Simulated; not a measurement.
# Cs5Cd2Sb4O2, PBE: a self-consistent calculation at fixed positions

Program: an electronic-structure code (development build), plane waves with its own PAW datasets. The cell is a known structure type with other elements put in, at an estimated volume. It was generated, and needn't be a real material.

## Input

Lengths are in Å, energies in eV and positions fractional. Keys for the starting density, mixing and convergence are left out.

```yaml
crystal:
  lattice:
    - [0.0, 5.079794, 0.0]
    - [8.889305, -2.539897, 0.0]
    - [-0.355778, 2.539897, -9.2938]
  atoms:
    - { symbol: Cs, position: [0.02659, 0.3501, 0.29692] }
    - { symbol: Cs, position: [0.97341, 0.6499, 0.70308] }
    - { symbol: Cs, position: [0.2997, 0.94944, 0.35004] }
    - { symbol: Cs, position: [0.7003, 0.05056, 0.64996] }
    - { symbol: Cs, position: [0.0, 0.0, 0.0] }
    - { symbol: Cd, position: [0.26114, 0.39981, 0.87753] }
    - { symbol: Cd, position: [0.73886, 0.60019, 0.12247] }
    - { symbol: Sb, position: [0.36548, 0.72058, 0.98962] }
    - { symbol: Sb, position: [0.63452, 0.27942, 0.01038] }
    - { symbol: Sb, position: [0.39272, 0.35212, 0.56668] }
    - { symbol: Sb, position: [0.60728, 0.64788, 0.43332] }
    - { symbol: O, position: [0.1297, 0.9462, 0.6868] }
    - { symbol: O, position: [0.8703, 0.0538, 0.3132] }
kpoints:
  mp_grid: { grid: [4, 2, 2], shift: [0.5, 0.0, 0.0] }
magnetization:
  spin_polarized: false
scf:
  occupations: { method: fermi_dirac }
  lower_state_search: "off"
hamiltonian:
  pseudopotentials: { kind: paw }
  xc: pbe
basis:
  ecutwfc: 420
```

## Result

- Free energy: -71934.0659 eV per cell, -5533.3897 eV per atom (its zero depends on the PAW datasets)
- Energy extrapolated to zero smearing: -71933.8112 eV per cell
- Valence electrons: 157
- k-points at the start of the run: 8
- Spin: not polarised

Electrons near each atom are the smooth valence density's integral over a sphere (radii in Å: Cs 1.40, Cd 1.40, Sb 1.40, O 0.95). The spheres may overlap, only waves up to 11 Å⁻¹ are summed, and the values aren't ionic charges.

| Atom | Electrons |
|---|---|
| Cs 1 | 6.74 |
| Cs 2 | 6.74 |
| Cs 3 | 6.72 |
| Cs 4 | 6.72 |
| Cs 5 | 6.73 |
| Cd 6 | 18.68 |
| Cd 7 | 18.68 |
| Sb 8 | 13.05 |
| Sb 9 | 13.05 |
| Sb 10 | 13.02 |
| Sb 11 | 13.02 |
| O 12 | 5.44 |
| O 13 | 5.44 |

Long-wave Fourier components of the smooth valence density, as its integral over the cell times exp(-iG·r), in electrons:

| h k l | d, Å | Re | Im |
|---|---|---|---|
| 0 0 1 | 9.294 | 19.2 | 0.00 |
| 0 1 0 | 8.883 | -27.8 | 0.00 |
| 0 1 -1 | 6.548 | -25.3 | 0.00 |
| 0 1 1 | 6.302 | -3.28 | 0.00 |
| 1 0 0 | 4.736 | -15.7 | 0.00 |
| 1 -1 1 | 4.736 | -15.7 | 0.00 |
| 1 0 1 | 4.712 | 28.4 | 0.00 |
| 1 -1 0 | 4.712 | 28.4 | 0.00 |
| 0 0 2 | 4.647 | 25.1 | 0.00 |
| 0 2 0 | 4.441 | 1.30 | 0.00 |
| 0 1 -2 | 4.184 | -20.8 | 0.00 |
| 0 2 -1 | 4.068 | 11.8 | 0.00 |
| 0 1 2 | 4.054 | -7.11 | 0.00 |
| 0 2 1 | 3.949 | -31.6 | 0.00 |

This state isn't known to be the ground state.
